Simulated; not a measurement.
# Sb2Te4Sn, r2SCAN: a self-consistent calculation at fixed positions

Program: an electronic-structure code (development build), plane waves with its own PAW datasets. The cell is a known structure type with other elements put in, at an estimated volume, with no exact symmetry. It was generated, and needn't be a real material.

## Input

Lengths are in Å, energies in eV and positions fractional. Keys for the starting density, mixing and convergence are left out.

```yaml
crystal:
  lattice:
    - [4.21894109, 0.14347904, 0.03916637]
    - [-1.98521381, 3.74378261, -0.04429087]
    - [-1.94173851, 1.1080893, 13.9504036]
  atoms:
    - { symbol: Sb, position: [0.465773, 0.662261, 0.290645] }
    - { symbol: Sb, position: [0.581051, 0.417924, 0.70588] }
    - { symbol: Te, position: [0.131411, 0.839534, 0.448832] }
    - { symbol: Te, position: [0.789499, 0.124327, 0.562249] }
    - { symbol: Sn, position: [0.02681, 0.013217, 0.00074] }
    - { symbol: Te, position: [0.264513, 0.667089, 0.852167] }
    - { symbol: Te, position: [0.742207, 0.283727, 0.140437] }
kpoints:
  mp_grid: { grid: [5, 5, 2], shift: [0.0, 0.5, 0.0] }
magnetization:
  spin_polarized: false
scf:
  occupations: { method: cold, width: 0.2183 }
  lower_state_search: "off"
hamiltonian:
  pseudopotentials: { kind: paw }
  xc: r2scan
basis:
  ecutwfc: 500
```

## Result

- Free energy: -47015.3707 eV per cell, -6716.4815 eV per atom (its zero depends on the PAW datasets)
- Energy extrapolated to zero smearing: -47015.3766 eV per cell
- Valence electrons: 108
- k-points at the start of the run: 26
- Spin: not polarised

Electrons near each atom are the smooth valence density's integral over a sphere (radii in Å: Sb 1.40, Te 1.40, Sn 1.40). The spheres may overlap, only waves up to 11 Å⁻¹ are summed, and the values aren't ionic charges.

| Atom | Electrons |
|---|---|
| Sb 1 | 12.85 |
| Sb 2 | 12.89 |
| Te 3 | 14.06 |
| Te 4 | 14.09 |
| Sn 5 | 12.03 |
| Te 6 | 14.04 |
| Te 7 | 14.04 |

Long-wave Fourier components of the smooth valence density, as the integral over the cell of the density times exp(-iG·r), in electrons:

| h k l | d, Å | Re | Im |
|---|---|---|---|
| 0 0 1 | 13.975 | -4.01 | 1.31 |
| 0 0 2 | 6.988 | 4.11 | -2.39 |
| 0 0 3 | 4.659 | -7.19 | 0.04 |
| 0 1 0 | 3.798 | 1.00 | 3.27 |
| 1 0 0 | 3.782 | -1.04 | 3.83 |
| 0 1 1 | 3.738 | -1.03 | -9.30 |
| 1 0 -1 | 3.727 | 0.10 | -3.49 |
| 0 1 -1 | 3.596 | -7.35 | 0.50 |
| 1 0 1 | 3.579 | 7.36 | -4.72 |
| 1 -1 -1 | 3.566 | -0.75 | 0.83 |
| 1 -1 0 | 3.548 | -9.53 | 2.36 |
| 0 0 4 | 3.494 | 2.85 | -1.90 |
| 0 1 2 | 3.450 | -3.59 | -5.50 |
| 1 0 -2 | 3.444 | -3.18 | -3.55 |

This state isn't known to be the ground state.
